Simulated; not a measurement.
# KMgSn3, r2SCAN with spin-orbit coupling: a self-consistent calculation at fixed positions

Program: an electronic-structure code (development build), plane waves with its own PAW datasets. The cell is a known structure type with other elements put in, at an estimated volume. It was generated, and needn't be a real material.

## Input

Lengths are in Å, energies in eV and positions fractional. Keys for the starting density, mixing and convergence are left out.

```yaml
crystal:
  lattice:
    - [4.603268, 0.0, 0.0]
    - [0.0, 4.603268, 0.0]
    - [0.0, 0.0, 4.603268]
  atoms:
    - { symbol: K, position: [0.5, 0.5, 0.5] }
    - { symbol: Mg, position: [0.0, 0.0, 0.0] }
    - { symbol: Sn, position: [0.5, 0.0, 0.0] }
    - { symbol: Sn, position: [0.0, 0.5, 0.0] }
    - { symbol: Sn, position: [0.0, 0.0, 0.5] }
kpoints:
  mp_grid: { grid: [4, 4, 4], shift: [0.5, 0.5, 0.5] }
magnetization:
  noncollinear: true
  spin_orbit: true
scf:
  occupations: { method: fermi_dirac }
hamiltonian:
  pseudopotentials: { kind: paw_fr }
  xc: r2scan
basis:
  ecutwfc: 500
```

## Result

- Free energy: -21546.7493 eV per cell, -4309.3499 eV per atom (its zero depends on the PAW datasets)
- Energy extrapolated to zero smearing: -21546.7161 eV per cell
- Valence electrons: 61
- k-points at the start of the run: 4
- Spin: spinor wavefunctions, with every site's spin moment under 0.01 μB

Electrons near each atom are the smooth valence density's integral over a sphere (radii in Å: K 1.40, Mg 1.40, Sn 1.40). The spheres may overlap, only waves up to 11 Å⁻¹ are summed, and the values aren't ionic charges.

| Atom | Electrons |
|---|---|
| K 1 | 8.04 |
| Mg 2 | 10.66 |
| Sn 3 | 12.59 |
| Sn 4 | 12.59 |
| Sn 5 | 12.59 |

Long-wave Fourier components of the smooth valence density, as its integral over the cell times exp(-iG·r), in electrons:

| h k l | d, Å | Re | Im |
|---|---|---|---|
| 0 0 1 | 4.603 | 12.5 | 0.00 |
| 0 1 0 | 4.603 | 12.5 | 0.00 |
| 1 0 0 | 4.603 | 12.5 | 0.00 |
| 0 1 1 | 3.255 | 4.07 | 0.00 |
| 0 1 -1 | 3.255 | 4.07 | 0.00 |
| 1 0 1 | 3.255 | 4.07 | 0.00 |
| 1 0 -1 | 3.255 | 4.07 | 0.00 |
| 1 1 0 | 3.255 | 4.07 | 0.00 |
| 1 -1 0 | 3.255 | 4.07 | 0.00 |
| 1 1 1 | 2.658 | -19.6 | 0.00 |
| 1 1 -1 | 2.658 | -19.6 | 0.00 |
| 1 -1 1 | 2.658 | -19.6 | 0.00 |
| 1 -1 -1 | 2.658 | -19.6 | 0.00 |
| 0 0 2 | 2.302 | 28.4 | 0.00 |

This state isn't known to be the ground state.
